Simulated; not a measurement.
# Gd2Zn2, r2SCAN: a self-consistent calculation at fixed positions

Program: an electronic-structure code (development build), plane waves with its own PAW datasets. The cell is strained, with displaced atoms. It was generated, and needn't be a real material.

## Input

Lengths are in Å, energies in eV and positions fractional. Keys for the starting density, mixing and convergence are left out.

```yaml
crystal:
  lattice:
    - [7.074509, -0.0429, -0.052319]
    - [-0.02145, 3.559422, -0.044472]
    - [-0.026159, -0.044472, 3.529133]
  atoms:
    - { symbol: Gd, position: [0.955045, 0.924561, 0.017214] }
    - { symbol: Gd, position: [0.533893, 0.097851, 0.071029] }
    - { symbol: Zn, position: [0.253844, 0.553907, 0.546022] }
    - { symbol: Zn, position: [0.724526, 0.481808, 0.612875] }
kpoints:
  mp_grid: { grid: [3, 5, 5], shift: [0.0, 0.0, 0.0] }
magnetization:
  spin_polarized: false
scf:
  occupations: { method: fermi_dirac, width: 0.0154 }
  lower_state_search: standard
hamiltonian:
  pseudopotentials: { kind: paw }
  xc: r2scan
basis:
  ecutwfc: 500
```

## Result

- Free energy: -25327.9202 eV per cell, -6331.9800 eV per atom (its zero depends on the PAW datasets)
- Energy extrapolated to zero smearing: -25327.9182 eV per cell
- Valence electrons: 60
- k-points at the start of the run: 38
- Spin: not polarised

Electrons near each atom are the smooth valence density's integral over a sphere (radii in Å: Gd 1.40, Zn 1.40). The spheres may overlap, only waves up to 11 Å⁻¹ are summed, and the values aren't ionic charges.

| Atom | Electrons |
|---|---|
| Gd 1 | 15.96 |
| Gd 2 | 16.06 |
| Zn 3 | 11.15 |
| Zn 4 | 11.63 |

Long-wave Fourier components of the smooth valence density, as its integral over the cell times exp(-iG·r), in electrons:

| h k l | d, Å | Re | Im |
|---|---|---|---|
| 1 0 0 | 7.074 | -2.33 | 7.74 |
| 0 1 0 | 3.558 | 2.50 | 0.56 |
| 2 0 0 | 3.537 | 2.91 | -1.04 |
| 0 0 1 | 3.528 | 6.80 | 2.22 |
| 1 -1 0 | 3.195 | -1.66 | -6.84 |
| 1 0 -1 | 3.176 | 3.87 | 4.47 |
| 1 1 0 | 3.163 | 6.04 | 15.4 |
| 1 0 1 | 3.138 | 0.25 | 9.45 |
| 0 1 -1 | 2.538 | 29.1 | 8.66 |
| 2 -1 0 | 2.524 | 32.3 | 6.19 |
| 2 0 -1 | 2.517 | 27.1 | 14.0 |
| 2 1 0 | 2.493 | 22.6 | 0.31 |
| 2 0 1 | 2.479 | 27.5 | -8.16 |
| 0 1 1 | 2.474 | 24.7 | -13.1 |

This state isn't known to be the ground state.
